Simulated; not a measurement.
# Tl2F10Ca2, r2SCAN: a self-consistent calculation at fixed positions

Program: an electronic-structure code (development build), plane waves with its own PAW datasets. The cell is a known structure type with other elements put in, at an estimated volume. It was generated, and needn't be a real material.

## Input

Lengths are in Å, energies in eV and positions fractional. Keys for the starting density, mixing and convergence are left out.

```yaml
crystal:
  lattice:
    - [4.815975, 3.461298, 0.0]
    - [4.815975, -3.461298, 0.0]
    - [3.513186, 0.0, -7.251228]
  atoms:
    - { symbol: Tl, position: [0.0, 0.0, 0.0] }
    - { symbol: Tl, position: [0.0, 0.0, 0.5] }
    - { symbol: F, position: [0.7497, 0.7957, 0.1174] }
    - { symbol: F, position: [0.2043, 0.2503, 0.3826] }
    - { symbol: F, position: [0.2503, 0.2043, 0.8826] }
    - { symbol: F, position: [0.7957, 0.7497, 0.6174] }
    - { symbol: Ca, position: [0.5426, 0.4574, 0.75] }
    - { symbol: Ca, position: [0.4574, 0.5426, 0.25] }
    - { symbol: F, position: [0.7163, 0.3031, 0.0291] }
    - { symbol: F, position: [0.6969, 0.2837, 0.4709] }
    - { symbol: F, position: [0.2837, 0.6969, 0.9709] }
    - { symbol: F, position: [0.3031, 0.7163, 0.5291] }
    - { symbol: F, position: [0.9279, 0.0721, 0.75] }
    - { symbol: F, position: [0.0721, 0.9279, 0.25] }
kpoints:
  mp_grid: { grid: [4, 4, 3], shift: [0.5, 0.5, 0.0] }
magnetization:
  spin_polarized: false
scf:
  occupations: { method: fermi_dirac }
  lower_state_search: "off"
hamiltonian:
  pseudopotentials: { kind: paw }
  xc: r2scan
basis:
  ecutwfc: 500
```

## Result

- Free energy: -34667.4878 eV per cell, -2476.2491 eV per atom (its zero depends on the PAW datasets)
- Energy extrapolated to zero smearing: -34667.4878 eV per cell
- Valence electrons: 116
- k-points at the start of the run: 16
- Spin: not polarised

Electrons near each atom are the smooth valence density's integral over a sphere (radii in Å: Tl 1.40, F 0.96, Ca 1.40). The spheres may overlap, only waves up to 11 Å⁻¹ are summed, and the values aren't ionic charges.

| Atom | Electrons |
|---|---|
| Tl 1 | 11.79 |
| Tl 2 | 11.79 |
| F 3 | 6.77 |
| F 4 | 6.77 |
| F 5 | 6.77 |
| F 6 | 6.77 |
| Ca 7 | 8.26 |
| Ca 8 | 8.26 |
| F 9 | 6.76 |
| F 10 | 6.76 |
| F 11 | 6.76 |
| F 12 | 6.76 |
| F 13 | 6.80 |
| F 14 | 6.80 |

Long-wave Fourier components of the smooth valence density, as its integral over the cell times exp(-iG·r), in electrons:

| h k l | d, Å | Re | Im |
|---|---|---|---|
| 0 1 0 | 5.409 | 13.7 | 0.00 |
| 1 0 0 | 5.409 | 13.7 | 0.00 |
| 0 1 1 | 5.043 | 5.99 | 0.00 |
| 1 0 1 | 5.043 | -5.99 | 0.00 |
| 1 1 0 | 4.334 | 45.5 | 0.00 |
| 0 1 -1 | 3.861 | -3.05 | 0.00 |
| 1 0 -1 | 3.861 | 3.05 | 0.00 |
| 1 1 2 | 3.681 | 17.5 | 0.00 |
| 0 0 2 | 3.626 | 16.3 | 0.00 |
| 0 1 2 | 3.482 | 34.6 | 0.00 |
| 1 0 2 | 3.482 | 34.6 | 0.00 |
| 1 -1 0 | 3.461 | 36.0 | 0.00 |
| 1 -1 1 | 3.124 | -0.84 | 0.00 |
| 1 -1 -1 | 3.124 | 0.84 | 0.00 |

This state isn't known to be the ground state.
